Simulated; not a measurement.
# Zr4O4Se4, a composed functional: a self-consistent calculation at fixed positions

Program: an electronic-structure code (development build), plane waves with its own PAW datasets. The cell is a known structure type with other elements put in, at an estimated volume. It was generated, and needn't be a real material.

## Input

Lengths are in Å, energies in eV and positions fractional. Keys for the starting density, mixing and convergence are left out.

```yaml
crystal:
  lattice:
    - [5.890878, 0.0, 0.0]
    - [0.0, 5.890878, 0.0]
    - [0.0, 0.0, 5.890878]
  atoms:
    - { symbol: Zr, position: [0.307, 0.307, 0.307] }
    - { symbol: Zr, position: [0.193, 0.693, 0.807] }
    - { symbol: Zr, position: [0.807, 0.193, 0.693] }
    - { symbol: Zr, position: [0.693, 0.807, 0.193] }
    - { symbol: O, position: [0.928, 0.928, 0.928] }
    - { symbol: O, position: [0.572, 0.072, 0.428] }
    - { symbol: O, position: [0.428, 0.572, 0.072] }
    - { symbol: O, position: [0.072, 0.428, 0.572] }
    - { symbol: Se, position: [0.572, 0.572, 0.572] }
    - { symbol: Se, position: [0.928, 0.428, 0.072] }
    - { symbol: Se, position: [0.072, 0.928, 0.428] }
    - { symbol: Se, position: [0.428, 0.072, 0.928] }
kpoints:
  mp_grid: { grid: [3, 3, 3], shift: [0.0, 0.0, 0.0] }
magnetization:
  spin_polarized: false
scf:
  occupations: { method: fermi_dirac }
  lower_state_search: "off"
hamiltonian:
  pseudopotentials: { kind: paw }
  xc: { exchange: r2scan, correlation: pbe }
basis:
  ecutwfc: 500
```

## Result

- Free energy: -40983.4845 eV per cell, -3415.2904 eV per atom (its zero depends on the PAW datasets)
- Energy extrapolated to zero smearing: -40983.4845 eV per cell
- Valence electrons: 136
- k-points at the start of the run: 4
- Spin: not polarised

Electrons near each atom are the smooth valence density's integral over a sphere (radii in Å: Zr 1.40, O 0.95, Se 1.40). The spheres may overlap, only waves up to 11 Å⁻¹ are summed, and the values aren't ionic charges.

| Atom | Electrons |
|---|---|
| Zr 1 | 9.90 |
| Zr 2 | 9.90 |
| Zr 3 | 9.90 |
| Zr 4 | 9.90 |
| O 5 | 5.73 |
| O 6 | 5.73 |
| O 7 | 5.73 |
| O 8 | 5.73 |
| Se 9 | 15.34 |
| Se 10 | 15.34 |
| Se 11 | 15.34 |
| Se 12 | 15.34 |

Long-wave Fourier components of the smooth valence density, as its integral over the cell times exp(-iG·r), in electrons:

| h k l | d, Å | Re | Im |
|---|---|---|---|
| 0 1 1 | 4.165 | 0.00 | -1.92 |
| 0 1 -1 | 4.165 | 0.00 | -1.92 |
| 1 0 1 | 4.165 | 0.00 | -1.92 |
| 1 0 -1 | 4.165 | 0.00 | 1.92 |
| 1 1 0 | 4.165 | 0.00 | -1.92 |
| 1 -1 0 | 4.165 | 0.00 | -1.92 |
| 1 1 1 | 3.401 | -21.4 | 16.2 |
| 1 1 -1 | 3.401 | -21.4 | -16.2 |
| 1 -1 1 | 3.401 | -21.4 | -16.2 |
| 1 -1 -1 | 3.401 | -21.4 | 16.2 |
| 0 0 2 | 2.945 | 20.9 | 0.00 |
| 0 2 0 | 2.945 | 20.9 | 0.00 |
| 2 0 0 | 2.945 | 20.9 | 0.00 |
| 0 1 2 | 2.635 | 0.00 | 35.4 |

This state isn't known to be the ground state.
